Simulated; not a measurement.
# Na6O5Pb, a composed functional: a self-consistent calculation at fixed positions

Program: an electronic-structure code (development build), plane waves with its own PAW datasets. The cell is a slab in vacuum. It was generated, and needn't be a real material.

## Input

Lengths are in Å, energies in eV and positions fractional. Keys for the starting density, mixing and convergence are left out.

```yaml
crystal:
  lattice:
    - [6.320375, 0.0, 0.0]
    - [-1.579049, 6.035096, 0.0]
    - [0.0, 0.0, 20.98764136]
  atoms:
    - { symbol: Na, position: [0.3197, 0.20357, 0.58089805] }
    - { symbol: Na, position: [0.736171, 0.663698, 0.58766242] }
    - { symbol: Na, position: [0.131168, 0.284232, 0.45995118] }
    - { symbol: Na, position: [0.716757, 0.885061, 0.4598359] }
    - { symbol: O, position: [0.498309, 0.05523, 0.53540578] }
    - { symbol: O, position: [0.077023, 0.927844, 0.59499975] }
    - { symbol: O, position: [0.93561, 0.464865, 0.51485656] }
    - { symbol: O, position: [0.391151, 0.571558, 0.47594296] }
    - { symbol: O, position: [0.016221, 0.940055, 0.40500025] }
    - { symbol: Na, position: [0.635153, 0.391092, 0.47146767] }
    - { symbol: Na, position: [0.842587, 0.159954, 0.59166209] }
    - { symbol: Pb, position: [0.226333, 0.691366, 0.54051754] }
kpoints:
  mp_grid: { grid: [3, 3, 1], shift: [0.5, 0.5, 0.0] }
magnetization:
  spin_polarized: false
scf:
  occupations: { method: gaussian, width: 0.0191 }
  lower_state_search: "off"
hamiltonian:
  pseudopotentials: { kind: paw }
  xc: { exchange: rpbe, correlation: vwn5 }
efield:
  axis: 3
  dipole_correction: true
  amplitude: -0.041
basis:
  ecutwfc: 420
```

## Result

- Free energy: -23907.4565 eV per cell, -1992.2880 eV per atom (its zero depends on the PAW datasets)
- Energy extrapolated to zero smearing: -23907.4541 eV per cell
- Valence electrons: 98
- k-points at the start of the run: 5
- Spin: not polarised

Electrons near each atom are the smooth valence density's integral over a sphere (radii in Å: Na 1.40, O 0.95, Pb 1.40). The spheres may overlap, only waves up to 11 Å⁻¹ are summed, and the values aren't ionic charges.

| Atom | Electrons |
|---|---|
| Na 1 | 8.94 |
| Na 2 | 8.27 |
| Na 3 | 8.51 |
| Na 4 | 8.36 |
| O 5 | 5.59 |
| O 6 | 5.59 |
| O 7 | 5.68 |
| O 8 | 5.69 |
| O 9 | 5.37 |
| Na 10 | 8.57 |
| Na 11 | 8.33 |
| Pb 12 | 12.22 |

Long-wave Fourier components of the smooth valence density, as the integral over the cell of the density times exp(-iG·r), in electrons:

| h k l | d, Å | Re | Im |
|---|---|---|---|
| 0 0 1 | 20.988 | -89.8 | 12.1 |
| 0 0 2 | 10.494 | 67.9 | -19.8 |
| 0 0 3 | 6.996 | -39.3 | 20.3 |
| 1 0 0 | 6.114 | 6.66 | -0.94 |
| 0 1 0 | 6.035 | 1.97 | -0.35 |
| 1 0 1 | 5.870 | -3.91 | 1.62 |
| 1 0 -1 | 5.870 | -5.14 | 0.94 |
| 0 1 1 | 5.800 | 0.60 | 2.20 |
| 0 1 -1 | 5.800 | -0.04 | -1.30 |
| 1 0 2 | 5.283 | -2.77 | -2.70 |
| 1 0 -2 | 5.283 | 0.95 | -1.58 |
| 0 0 4 | 5.247 | 12.0 | -13.7 |
| 0 1 2 | 5.232 | -6.09 | -3.74 |
| 0 1 -2 | 5.232 | -6.04 | 2.49 |

This state isn't known to be the ground state.
